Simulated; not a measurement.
# NaRhRb2F5, a composed functional: a self-consistent calculation at fixed positions

Program: an electronic-structure code (development build), plane waves with its own PAW datasets. The cell is a crystal's, with a point defect. It was generated, and needn't be a real material.

## Input

Lengths are in Å, energies in eV and positions fractional. Keys for the starting density, mixing and convergence are left out.

```yaml
crystal:
  lattice:
    - [0.107979, 4.359873, 4.23278]
    - [4.540018, -0.127872, 4.46863]
    - [4.239614, 4.29532, 0.172533]
  atoms:
    - { symbol: Na, position: [0.533096, 0.498872, 0.494404] }
    - { symbol: Rh, position: [0.980629, 0.01086, 0.016519] }
    - { symbol: Rb, position: [0.219636, 0.233742, 0.26416] }
    - { symbol: Rb, position: [0.773907, 0.777327, 0.73631] }
    - { symbol: F, position: [0.78973, 0.210828, 0.231453] }
    - { symbol: F, position: [0.207837, 0.774585, 0.240671] }
    - { symbol: F, position: [0.242689, 0.786726, 0.753099] }
    - { symbol: F, position: [0.225821, 0.243719, 0.770561] }
    - { symbol: F, position: [0.789193, 0.720449, 0.252708] }
kpoints:
  mp_grid: { grid: [2, 2, 2], shift: [0, 0, 0] }
magnetization:
  spin_polarized: false
scf:
  occupations: { method: fermi_dirac }
hamiltonian:
  pseudopotentials: { kind: paw }
  xc: { preset: r2scan0, exx: 0.167 }
total_charge: 2
basis:
  ecutwfc: 500
```

## Result

The hybrid ran on the mesh above. Its free energy and density were then corrected to a 4×4×4 mesh, by adding the change that an r2SCAN run showed between the two meshes.

- Free energy: -18518.9996 eV per cell, -2057.6666 eV per atom (its zero depends on the PAW datasets)
- Valence electrons: 77
- k-points at the start of the run: 8
- Spin: not polarised

Electrons near each atom are the smooth valence density's integral over a sphere (radii in Å: Na 1.40, Rh 1.40, Rb 1.40, F 0.96). The spheres may overlap, only waves up to 11 Å⁻¹ are summed, and the values aren't ionic charges.

| Atom | Electrons |
|---|---|
| Na 1 | 8.31 |
| Rh 2 | 16.09 |
| Rb 3 | 7.41 |
| Rb 4 | 7.41 |
| F 5 | 6.74 |
| F 6 | 6.62 |
| F 7 | 6.63 |
| F 8 | 6.63 |
| F 9 | 6.65 |

Long-wave Fourier components of the smooth valence density, as its integral over the cell times exp(-iG·r), in electrons:

| h k l | d, Å | Re | Im |
|---|---|---|---|
| 0 1 0 | 5.255 | 11.0 | 5.59 |
| 1 1 1 | 5.057 | 7.24 | -5.91 |
| 1 0 0 | 4.881 | 14.2 | -3.49 |
| 0 0 1 | 4.787 | 6.53 | -8.14 |
| 1 0 1 | 4.388 | 27.5 | -5.51 |
| 0 1 1 | 4.318 | 14.9 | -2.19 |
| 1 1 0 | 4.250 | 14.9 | -1.97 |
| 1 2 1 | 3.183 | 9.71 | -3.52 |
| 1 -1 0 | 3.146 | 21.4 | -1.85 |
| 0 1 -1 | 3.071 | 20.3 | -1.39 |
| 2 1 1 | 3.035 | 19.8 | -5.08 |
| 1 1 2 | 3.014 | 20.2 | -4.84 |
| 1 0 -1 | 2.896 | 8.26 | 3.21 |
| 0 2 1 | 2.711 | -4.61 | 1.86 |

This state isn't known to be the ground state.
